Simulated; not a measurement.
# W2Rh6, PBE: a self-consistent calculation at fixed positions

Program: an electronic-structure code (development build), plane waves with its own PAW datasets. The cell is a slab in vacuum. It was generated, and needn't be a real material.

## Input

Lengths are in Å, energies in eV and positions fractional. Keys for the starting density, mixing and convergence are left out.

```yaml
crystal:
  lattice:
    - [4.331846, 0.0, 0.0]
    - [-0.146549, -5.334946, 0.0]
    - [0.0, 0.0, 13.467863]
  atoms:
    - { symbol: W, position: [0.216239, 0.989358, 0.225534] }
    - { symbol: W, position: [0.744047, 0.511881, 0.10457] }
    - { symbol: Rh, position: [0.228557, 0.742866, 0.052787] }
    - { symbol: Rh, position: [0.685335, 0.016886, 0.109842] }
    - { symbol: Rh, position: [0.214737, 0.245144, 0.059612] }
    - { symbol: Rh, position: [0.747784, 0.78261, 0.267736] }
    - { symbol: Rh, position: [0.192444, 0.483701, 0.242342] }
    - { symbol: Rh, position: [0.744946, 0.234392, 0.279046] }
kpoints:
  mp_grid: { grid: [4, 4, 1], shift: [0.0, 0.0, 0.0] }
magnetization:
  spin_polarized: false
scf:
  occupations: { method: fermi_dirac }
  lower_state_search: "off"
hamiltonian:
  pseudopotentials: { kind: paw }
  xc: pbe
basis:
  ecutwfc: 420
```

## Result

- Free energy: -59180.8551 eV per cell, -7397.6069 eV per atom (its zero depends on the PAW datasets)
- Energy extrapolated to zero smearing: -59180.6837 eV per cell
- Valence electrons: 130
- k-points at the start of the run: 10
- Spin: not polarised

Electrons near each atom are the smooth valence density's integral over a sphere (radii in Å: W 1.40, Rh 1.40). The spheres may overlap, only waves up to 11 Å⁻¹ are summed, and the values aren't ionic charges.

| Atom | Electrons |
|---|---|
| W 1 | 12.71 |
| W 2 | 12.47 |
| Rh 3 | 16.41 |
| Rh 4 | 16.70 |
| Rh 5 | 16.44 |
| Rh 6 | 16.72 |
| Rh 7 | 16.48 |
| Rh 8 | 16.57 |

Long-wave Fourier components of the smooth valence density, as the integral over the cell of the density times exp(-iG·r), in electrons:

| h k l | d, Å | Re | Im |
|---|---|---|---|
| 0 0 1 | 13.468 | 52.5 | -92.8 |
| 0 0 2 | 6.734 | -26.8 | -43.0 |
| 0 1 0 | 5.335 | 4.18 | -1.68 |
| 0 1 1 | 4.960 | 0.78 | -2.37 |
| 0 1 -1 | 4.960 | 4.47 | 3.82 |
| 0 0 3 | 4.489 | 7.57 | 2.06 |
| 1 0 0 | 4.330 | 5.36 | 0.40 |
| 0 1 2 | 4.182 | 0.20 | -2.97 |
| 0 1 -2 | 4.182 | -0.54 | 5.07 |
| 1 0 1 | 4.122 | 9.57 | -17.3 |
| 1 0 -1 | 4.122 | -8.20 | -8.80 |
| 1 0 2 | 3.642 | -10.2 | -16.7 |
| 1 0 -2 | 3.642 | 3.56 | -18.8 |
| 0 1 3 | 3.435 | -4.55 | -4.03 |

This state isn't known to be the ground state.
